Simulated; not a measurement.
# P2K4Be, a composed functional: a self-consistent calculation at fixed positions

Program: an electronic-structure code (development build), plane waves with its own PAW datasets. The cell is strained, with displaced atoms. It was generated, and needn't be a real material.

## Input

Lengths are in Å, energies in eV and positions fractional. Keys for the starting density, mixing and convergence are left out.

```yaml
crystal:
  lattice:
    - [5.418943, -0.031268, 0.011298]
    - [-2.736551, 4.778422, -0.013547]
    - [0.034991, -3.188861, 7.958728]
  atoms:
    - { symbol: P, position: [0.13907, 0.16825, 0.250033] }
    - { symbol: P, position: [0.932214, 0.824686, 0.754808] }
    - { symbol: K, position: [0.372444, 0.703679, 0.10491] }
    - { symbol: K, position: [0.641629, 0.222331, 0.864032] }
    - { symbol: K, position: [0.195778, 0.422417, 0.613419] }
    - { symbol: K, position: [0.804876, 0.600106, 0.383657] }
    - { symbol: Be, position: [0.998033, 0.01619, 0.983396] }
kpoints:
  mp_grid: { grid: [4, 4, 3], shift: [0.5, 0.0, 0.0] }
magnetization:
  spin_polarized: false
scf:
  occupations: { method: fermi_dirac }
  lower_state_search: "off"
hamiltonian:
  pseudopotentials: { kind: paw }
  xc: { exchange: { slater: 0.9, rpbe: 0.1 }, correlation: vwn5 }
basis:
  ecutwfc: 420
```

## Result

- Free energy: -7565.4587 eV per cell, -1080.7798 eV per atom (its zero depends on the PAW datasets)
- Energy extrapolated to zero smearing: -7565.4585 eV per cell
- Valence electrons: 48
- k-points at the start of the run: 24
- Spin: not polarised

Electrons near each atom are the smooth valence density's integral over a sphere (radii in Å: P 1.39, K 1.40, Be 1.31). The spheres may overlap, only waves up to 11 Å⁻¹ are summed, and the values aren't ionic charges.

| Atom | Electrons |
|---|---|
| P 1 | 4.39 |
| P 2 | 4.60 |
| K 3 | 7.86 |
| K 4 | 7.86 |
| K 5 | 7.88 |
| K 6 | 7.88 |
| Be 7 | 2.26 |

Long-wave Fourier components of the smooth valence density, as its integral over the cell times exp(-iG·r), in electrons:

| h k l | d, Å | Re | Im |
|---|---|---|---|
| 0 0 1 | 7.953 | 1.38 | 1.13 |
| 0 1 -1 | 4.673 | 1.72 | -1.65 |
| 1 -1 0 | 4.638 | 1.23 | 1.34 |
| 1 0 0 | 4.601 | 2.34 | -0.85 |
| 0 1 0 | 4.418 | -7.56 | 0.61 |
| 1 -1 1 | 4.408 | -7.04 | -1.24 |
| 1 0 -1 | 4.359 | -5.91 | -0.92 |
| 0 0 2 | 3.977 | -2.99 | 0.61 |
| 0 1 -2 | 3.728 | -8.56 | -1.28 |
| 1 -1 -1 | 3.698 | -6.58 | 5.08 |
| 1 0 1 | 3.689 | -9.69 | 0.28 |
| 1 -1 2 | 3.369 | 15.1 | 1.70 |
| 0 1 1 | 3.365 | 14.4 | 1.67 |
| 1 0 -2 | 3.341 | 15.6 | -1.63 |

This state isn't known to be the ground state.
